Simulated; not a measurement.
# Cu6P2, PBE: a self-consistent calculation at fixed positions

Program: an electronic-structure code (development build), plane waves with its own PAW datasets. The cell matches entry 1528021 of the Crystallography Open Database, at 0.977 times its volume per atom.

## Input

Lengths are in Å, energies in eV and positions fractional. Keys for the starting density, mixing and convergence are left out.

```yaml
crystal:
  lattice:
    - [4.059642, 0.0, 0.0]
    - [-2.029821, 3.515757, 0.0]
    - [0.0, 0.0, 7.129176]
  atoms:
    - { symbol: Cu, position: [0.0, 0.0, 0.2] }
    - { symbol: Cu, position: [0.0, 0.0, 0.8] }
    - { symbol: P, position: [0.3333, 0.6667, 0.29] }
    - { symbol: P, position: [0.6667, 0.3333, 0.71] }
    - { symbol: Cu, position: [0.3333, 0.6667, 0.58] }
    - { symbol: Cu, position: [0.6667, 0.3333, 0.42] }
    - { symbol: Cu, position: [0.3333, 0.6667, 0.96] }
    - { symbol: Cu, position: [0.6667, 0.3333, 0.04] }
kpoints:
  mp_grid: { grid: [5, 5, 3], shift: [0.0, 0.0, 0.0] }
magnetization:
  spin_polarized: false
scf:
  occupations: { method: fermi_dirac }
  lower_state_search: "off"
hamiltonian:
  pseudopotentials: { kind: paw }
  xc: pbe
basis:
  ecutwfc: 420
```

## Result

- Free energy: -41261.7922 eV per cell, -5157.7240 eV per atom (its zero depends on the PAW datasets)
- Energy extrapolated to zero smearing: -41261.7564 eV per cell
- Valence electrons: 124
- k-points at the start of the run: 24
- Spin: not polarised

Electrons near each atom are the smooth valence density's integral over a sphere (radii in Å: Cu 1.40, P 1.39). The spheres may overlap, only waves up to 11 Å⁻¹ are summed, and the values aren't ionic charges.

| Atom | Electrons |
|---|---|
| Cu 1 | 18.67 |
| Cu 2 | 18.67 |
| P 3 | 5.02 |
| P 4 | 5.02 |
| Cu 5 | 18.97 |
| Cu 6 | 18.97 |
| Cu 7 | 18.75 |
| Cu 8 | 18.75 |

Long-wave Fourier components of the smooth valence density, as its integral over the cell times exp(-iG·r), in electrons:

| h k l | d, Å | Re | Im |
|---|---|---|---|
| 0 0 1 | 7.129 | 12.4 | 0.00 |
| 0 0 2 | 3.565 | 14.7 | 0.00 |
| 0 1 0 | 3.516 | -2.33 | 0.00 |
| 1 0 0 | 3.516 | -2.33 | 0.00 |
| 1 -1 0 | 3.516 | -2.36 | 0.00 |
| 0 1 1 | 3.153 | -7.17 | 0.00 |
| 0 1 -1 | 3.153 | 23.8 | 0.00 |
| 1 0 1 | 3.153 | 23.8 | 0.00 |
| 1 0 -1 | 3.153 | -7.17 | 0.00 |
| 1 -1 1 | 3.153 | -7.17 | 0.00 |
| 1 -1 -1 | 3.153 | 23.8 | 0.00 |
| 0 1 2 | 2.503 | -31.8 | 0.00 |
| 0 1 -2 | 2.503 | -46.6 | 0.00 |
| 1 0 2 | 2.503 | -46.6 | 0.00 |

This state isn't known to be the ground state.
